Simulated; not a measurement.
# PtSnZr, PBE: a self-consistent calculation at fixed positions

Program: an electronic-structure code (development build), plane waves with its own PAW datasets. The cell is a known structure type with other elements put in, at an estimated volume. It was generated, and needn't be a real material.

## Input

Lengths are in Å, energies in eV and positions fractional. Keys for the starting density, mixing and convergence are left out.

```yaml
crystal:
  lattice:
    - [0.0, 3.058133, 3.058133]
    - [3.058133, 0.0, 3.058133]
    - [3.058133, 3.058133, 0.0]
  atoms:
    - { symbol: Pt, position: [0.5, 0.5, 0.5] }
    - { symbol: Sn, position: [0.0, 0.0, 0.0] }
    - { symbol: Zr, position: [0.25, 0.25, 0.25] }
kpoints:
  mp_grid: { grid: [5, 5, 5], shift: [0.0, 0.0, 0.0] }
magnetization:
  spin_polarized: false
scf:
  occupations: { method: cold, width: 0.0857 }
  lower_state_search: "off"
hamiltonian:
  pseudopotentials: { kind: paw }
  xc: pbe
basis:
  ecutwfc: 420
```

## Result

- Free energy: -22730.8590 eV per cell, -7576.9530 eV per atom (its zero depends on the PAW datasets)
- Energy extrapolated to zero smearing: -22730.8574 eV per cell
- Valence electrons: 44
- k-points at the start of the run: 10
- Spin: not polarised

Electrons near each atom are the smooth valence density's integral over a sphere (radii in Å: Pt 1.40, Sn 1.40, Zr 1.40). The spheres may overlap, only waves up to 11 Å⁻¹ are summed, and the values aren't ionic charges.

| Atom | Electrons |
|---|---|
| Pt 1 | 17.21 |
| Sn 2 | 12.66 |
| Zr 3 | 10.64 |

Long-wave Fourier components of the smooth valence density, as its integral over the cell times exp(-iG·r), in electrons:

| h k l | d, Å | Re | Im |
|---|---|---|---|
| 0 0 1 | 3.531 | -3.13 | -7.03 |
| 0 1 0 | 3.531 | -3.13 | -7.03 |
| 1 0 0 | 3.531 | -3.13 | -7.03 |
| 1 1 1 | 3.531 | -3.13 | 7.03 |
| 0 1 1 | 3.058 | 13.2 | 0.00 |
| 1 0 1 | 3.058 | 13.2 | 0.00 |
| 1 1 0 | 3.058 | 13.2 | 0.00 |
| 0 1 -1 | 2.162 | 16.7 | 0.00 |
| 1 0 -1 | 2.162 | 16.7 | 0.00 |
| 1 1 2 | 2.162 | 16.7 | 0.00 |
| 1 -1 0 | 2.162 | 16.7 | 0.00 |
| 1 2 1 | 2.162 | 16.7 | 0.00 |
| 2 1 1 | 2.162 | 16.7 | 0.00 |
| 1 1 -1 | 1.844 | -0.80 | -2.58 |

This state isn't known to be the ground state.
